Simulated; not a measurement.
# Ga2O6La2, r2SCAN: a self-consistent calculation at fixed positions

Program: an electronic-structure code (development build), plane waves with its own PAW datasets. The cell is a slab in vacuum. It was generated, and needn't be a real material.

## Input

Lengths are in Å, energies in eV and positions fractional. Keys for the starting density, mixing and convergence are left out.

```yaml
crystal:
  lattice:
    - [5.555129, 0.0, 0.0]
    - [2.734023, -4.850116, 0.0]
    - [0.0, 0.0, 20.85093405]
  atoms:
    - { symbol: Ga, position: [0.189839, 0.218963, 0.52715728] }
    - { symbol: Ga, position: [0.521547, 0.524418, 0.4076556] }
    - { symbol: O, position: [0.342171, 0.83496, 0.48202324] }
    - { symbol: O, position: [0.953033, 0.046269, 0.5712505] }
    - { symbol: O, position: [0.913803, 0.357181, 0.45982958] }
    - { symbol: O, position: [0.961876, 0.638424, 0.56508929] }
    - { symbol: O, position: [0.413596, 0.340364, 0.46782724] }
    - { symbol: O, position: [0.481094, 0.058122, 0.5923444] }
    - { symbol: La, position: [0.550527, 0.490052, 0.57371345] }
    - { symbol: La, position: [0.875474, 0.916846, 0.4692423] }
kpoints:
  mp_grid: { grid: [4, 4, 1], shift: [0.5, 0.0, 0.0] }
magnetization:
  spin_polarized: false
scf:
  occupations: { method: gaussian, width: 0.2257 }
  lower_state_search: "off"
hamiltonian:
  pseudopotentials: { kind: paw }
  xc: r2scan
efield:
  axis: 3
  dipole_correction: true
basis:
  ecutwfc: 500
```

## Result

- Free energy: -23524.8863 eV per cell, -2352.4886 eV per atom (its zero depends on the PAW datasets)
- Energy extrapolated to zero smearing: -23524.7991 eV per cell
- Valence electrons: 84
- k-points at the start of the run: 8
- Spin: not polarised

Electrons near each atom are the smooth valence density's integral over a sphere (radii in Å: Ga 1.40, O 0.95, La 1.40). The spheres may overlap, only waves up to 11 Å⁻¹ are summed, and the values aren't ionic charges.

| Atom | Electrons |
|---|---|
| Ga 1 | 12.49 |
| Ga 2 | 12.07 |
| O 3 | 5.66 |
| O 4 | 5.57 |
| O 5 | 5.63 |
| O 6 | 5.50 |
| O 7 | 5.72 |
| O 8 | 5.50 |
| La 9 | 8.07 |
| La 10 | 8.21 |

Long-wave Fourier components of the smooth valence density, as its integral over the cell times exp(-iG·r), in electrons:

| h k l | d, Å | Re | Im |
|---|---|---|---|
| 0 0 1 | 20.851 | -77.0 | 2.76 |
| 0 0 2 | 10.425 | 58.3 | -4.81 |
| 0 0 3 | 6.950 | -33.9 | 5.54 |
| 0 0 4 | 5.213 | 10.8 | -4.68 |
| 0 1 0 | 4.850 | -6.21 | -9.60 |
| 1 0 0 | 4.839 | -6.30 | -3.97 |
| 1 1 0 | 4.802 | 7.28 | -4.40 |
| 0 1 1 | 4.724 | 6.92 | 16.4 |
| 0 1 -1 | 4.724 | 2.64 | 2.25 |
| 1 0 1 | 4.714 | 5.27 | 8.96 |
| 1 0 -1 | 4.714 | 2.84 | 0.17 |
| 1 1 1 | 4.679 | -7.27 | -3.04 |
| 1 1 -1 | 4.679 | -3.90 | 11.4 |
| 0 1 2 | 4.397 | -4.66 | -20.2 |

This state isn't known to be the ground state.
